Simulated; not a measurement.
# O3Cu2Y, a composed functional: a self-consistent calculation at fixed positions

Program: an electronic-structure code (development build), plane waves with its own PAW datasets. The cell is a known structure type with other elements put in, then strained and with its atoms displaced. It was generated, and needn't be a real material.

## Input

Lengths are in Å, energies in eV and positions fractional. Keys for the starting density, mixing and convergence are left out.

```yaml
crystal:
  lattice:
    - [3.876978, -0.092165, 0.090503]
    - [2.074029, -5.74399, 0.013531]
    - [-0.080404, -0.019163, -3.308268]
  atoms:
    - { symbol: O, position: [0.492108, 0.99475, 0.975726] }
    - { symbol: Cu, position: [0.336593, 0.353593, 0.970293] }
    - { symbol: Cu, position: [0.631108, 0.680708, 0.038322] }
    - { symbol: O, position: [0.171132, 0.656588, 0.026166] }
    - { symbol: O, position: [0.794578, 0.355719, 0.005997] }
    - { symbol: "Y", position: [0.019646, 0.994125, 0.523982] }
kpoints:
  mp_grid: { grid: [4, 2, 4], shift: [0, 0, 0] }
magnetization:
  spin_polarized: false
scf:
  occupations: { method: fermi_dirac }
hamiltonian:
  pseudopotentials: { kind: paw }
  xc:
    exchange: pbe
    correlation: pbe
    exx: { coeff: 0.164, omega: 0.166 }
basis:
  ecutwfc: 420
```

## Result

The hybrid ran on the mesh above. Its free energy and density were then corrected to a 5×3×5 mesh, by adding the change that a PBE run showed between the two meshes.

- Free energy: -18801.0405 eV per cell, -3133.5068 eV per atom (its zero depends on the PAW datasets)
- Valence electrons: 67
- k-points at the start of the run: 20
- Spin: not polarised

Electrons near each atom are the smooth valence density's integral over a sphere (radii in Å: O 0.95, Cu 1.40, Y 1.40). The spheres may overlap, only waves up to 11 Å⁻¹ are summed, and the values aren't ionic charges.

| Atom | Electrons |
|---|---|
| O 1 | 5.74 |
| Cu 2 | 19.75 |
| Cu 3 | 19.80 |
| O 4 | 5.81 |
| O 5 | 5.76 |
| Y 6 | 8.74 |

Long-wave Fourier components of the smooth valence density, as its integral over the cell times exp(-iG·r), in electrons:

| h k l | d, Å | Re | Im |
|---|---|---|---|
| 0 1 0 | 5.693 | -10.5 | 2.67 |
| 1 1 0 | 3.719 | -5.03 | -0.56 |
| 1 0 0 | 3.612 | -13.7 | -2.52 |
| 0 0 1 | 3.305 | 38.0 | -0.16 |
| 0 1 1 | 2.875 | -14.2 | 3.27 |
| 0 2 0 | 2.846 | -6.51 | 3.73 |
| 0 1 -1 | 2.842 | -25.3 | -0.21 |
| 1 2 0 | 2.777 | 19.5 | -4.15 |
| 1 -1 0 | 2.647 | 19.0 | 3.69 |
| 1 1 -1 | 2.524 | -8.93 | 0.55 |
| 1 0 -1 | 2.500 | -24.6 | -1.59 |
| 1 1 1 | 2.421 | -17.7 | 0.39 |
| 1 0 1 | 2.381 | -15.7 | -0.52 |
| 0 2 1 | 2.171 | -17.8 | 5.20 |

This state isn't known to be the ground state.
